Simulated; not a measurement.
# Zn4Ni2Y2, r2SCAN: a self-consistent calculation at fixed positions

Program: an electronic-structure code (development build), plane waves with its own PAW datasets. The cell is a known structure type with other elements put in, at an estimated volume. It was generated, and needn't be a real material.

## Input

Lengths are in Å, energies in eV and positions fractional. Keys for the starting density, mixing and convergence are left out.

```yaml
crystal:
  lattice:
    - [2.554386, 2.581962, 0.0]
    - [2.554386, -2.581962, 0.0]
    - [0.0, 0.0, -9.361657]
  atoms:
    - { symbol: Zn, position: [0.25, 0.25, 0.0] }
    - { symbol: Zn, position: [0.75, 0.75, 0.0] }
    - { symbol: Ni, position: [0.25, 0.25, 0.5] }
    - { symbol: Ni, position: [0.75, 0.75, 0.5] }
    - { symbol: "Y", position: [0.25, 0.75, 0.76584] }
    - { symbol: "Y", position: [0.75, 0.25, 0.23416] }
    - { symbol: Zn, position: [0.25, 0.75, 0.3414] }
    - { symbol: Zn, position: [0.75, 0.25, 0.6586] }
kpoints:
  mp_grid: { grid: [5, 5, 2], shift: [0.5, 0.5, 0.5] }
magnetization:
  spin_polarized: false
scf:
  occupations: { method: fermi_dirac }
  lower_state_search: "off"
hamiltonian:
  pseudopotentials: { kind: paw }
  xc: r2scan
basis:
  ecutwfc: 500
```

## Result

- Free energy: -32712.4026 eV per cell, -4089.0503 eV per atom (its zero depends on the PAW datasets)
- Energy extrapolated to zero smearing: -32712.3040 eV per cell
- Valence electrons: 106
- k-points at the start of the run: 9
- Spin: not polarised

Electrons near each atom are the smooth valence density's integral over a sphere (radii in Å: Zn 1.40, Ni 1.38, Y 1.40). The spheres may overlap, only waves up to 11 Å⁻¹ are summed, and the values aren't ionic charges.

| Atom | Electrons |
|---|---|
| Zn 1 | 11.49 |
| Zn 2 | 11.49 |
| Ni 3 | 17.96 |
| Ni 4 | 17.96 |
| Y 5 | 9.06 |
| Y 6 | 9.06 |
| Zn 7 | 11.82 |
| Zn 8 | 11.82 |

Long-wave Fourier components of the smooth valence density, as its integral over the cell times exp(-iG·r), in electrons:

| h k l | d, Å | Re | Im |
|---|---|---|---|
| 0 0 1 | 9.362 | -22.4 | 0.00 |
| 0 0 2 | 4.681 | 28.6 | 0.00 |
| 0 1 1 | 3.386 | 3.29 | 0.00 |
| 0 1 -1 | 3.386 | -3.29 | 0.00 |
| 1 0 1 | 3.386 | -3.29 | 0.00 |
| 1 0 -1 | 3.386 | 3.29 | 0.00 |
| 0 0 3 | 3.121 | 3.35 | 0.00 |
| 0 1 2 | 2.869 | -16.9 | 0.00 |
| 0 1 -2 | 2.869 | 16.9 | 0.00 |
| 1 0 2 | 2.869 | 16.9 | 0.00 |
| 1 0 -2 | 2.869 | -16.9 | 0.00 |
| 1 -1 0 | 2.582 | 16.5 | 0.00 |
| 1 1 0 | 2.554 | -16.4 | 0.00 |
| 1 -1 1 | 2.489 | -2.28 | 0.00 |

This state isn't known to be the ground state.
